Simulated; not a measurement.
# C6Al6Sc2, r2SCAN: a self-consistent calculation at fixed positions

Program: an electronic-structure code (development build), plane waves with its own PAW datasets. The cell is a crystal's, with a point defect. It was generated, and needn't be a real material.

## Input

Lengths are in Å, energies in eV and positions fractional. Keys for the starting density, mixing and convergence are left out.

```yaml
crystal:
  lattice:
    - [3.41508, -0.002789, -0.015506]
    - [-1.709955, 2.990393, -0.017165]
    - [-0.077535, -0.143875, 16.770851]
  atoms:
    - { symbol: C, position: [0.325463, 0.699724, 0.243417] }
    - { symbol: C, position: [0.590628, 0.286603, 0.749674] }
    - { symbol: C, position: [0.324665, 0.696768, 0.580121] }
    - { symbol: C, position: [0.7231, 0.2834, 0.081106] }
    - { symbol: C, position: [0.373084, 0.684211, 0.917456] }
    - { symbol: C, position: [0.652155, 0.24791, 0.40735] }
    - { symbol: Al, position: [0.036005, 0.017821, 0.993228] }
    - { symbol: Sc, position: [0.009922, 0.969734, 0.519133] }
    - { symbol: Al, position: [0.278724, 0.71765, 0.151305] }
    - { symbol: Al, position: [0.703891, 0.315182, 0.630001] }
    - { symbol: Al, position: [0.284207, 0.608105, 0.376118] }
    - { symbol: Al, position: [0.594382, 0.271253, 0.877072] }
    - { symbol: Sc, position: [0.316689, 0.664688, 0.757222] }
    - { symbol: Al, position: [0.684394, 0.357469, 0.267226] }
kpoints:
  mp_grid: { grid: [6, 6, 1], shift: [0.0, 0.0, 0.5] }
magnetization:
  spin_polarized: false
scf:
  occupations: { method: fermi_dirac }
  lower_state_search: "off"
hamiltonian:
  pseudopotentials: { kind: paw }
  xc: r2scan
total_charge: -1
basis:
  ecutwfc: 500
```

## Result

- Free energy: -9020.8920 eV per cell, -644.3494 eV per atom (its zero depends on the PAW datasets)
- Energy extrapolated to zero smearing: -9020.8370 eV per cell
- Valence electrons: 65
- k-points at the start of the run: 20
- Spin: not polarised

Electrons near each atom are the smooth valence density's integral over a sphere (radii in Å: C 1.06, Al 1.40, Sc 1.40). The spheres may overlap, only waves up to 11 Å⁻¹ are summed, and the values aren't ionic charges.

| Atom | Electrons |
|---|---|
| C 1 | 4.34 |
| C 2 | 4.24 |
| C 3 | 3.98 |
| C 4 | 3.67 |
| C 5 | 3.90 |
| C 6 | 3.87 |
| Al 7 | 2.06 |
| Sc 8 | 10.03 |
| Al 9 | 3.39 |
| Al 10 | 2.81 |
| Al 11 | 2.85 |
| Al 12 | 2.85 |
| Sc 13 | 10.65 |
| Al 14 | 2.83 |

Long-wave Fourier components of the smooth valence density, as its integral over the cell times exp(-iG·r), in electrons:

| h k l | d, Å | Re | Im |
|---|---|---|---|
| 0 0 1 | 16.768 | -7.65 | 8.85 |
| 0 0 2 | 8.384 | -1.20 | -0.73 |
| 0 0 3 | 5.590 | -7.50 | -3.41 |
| 0 0 4 | 4.192 | 12.6 | -4.69 |
| 0 0 5 | 3.354 | -2.46 | 11.5 |
| 0 1 0 | 2.989 | -1.24 | 5.80 |
| 1 -1 0 | 2.967 | -8.34 | 4.25 |
| 1 0 0 | 2.963 | -4.78 | -6.50 |
| 0 1 -1 | 2.951 | -1.60 | 1.44 |
| 0 1 1 | 2.934 | -10.7 | -3.24 |
| 1 0 -1 | 2.926 | -11.4 | 3.81 |
| 1 -1 1 | 2.922 | -8.73 | 1.90 |
| 1 -1 -1 | 2.922 | -2.00 | 3.00 |
| 1 0 1 | 2.910 | -0.22 | -2.53 |

This state isn't known to be the ground state.
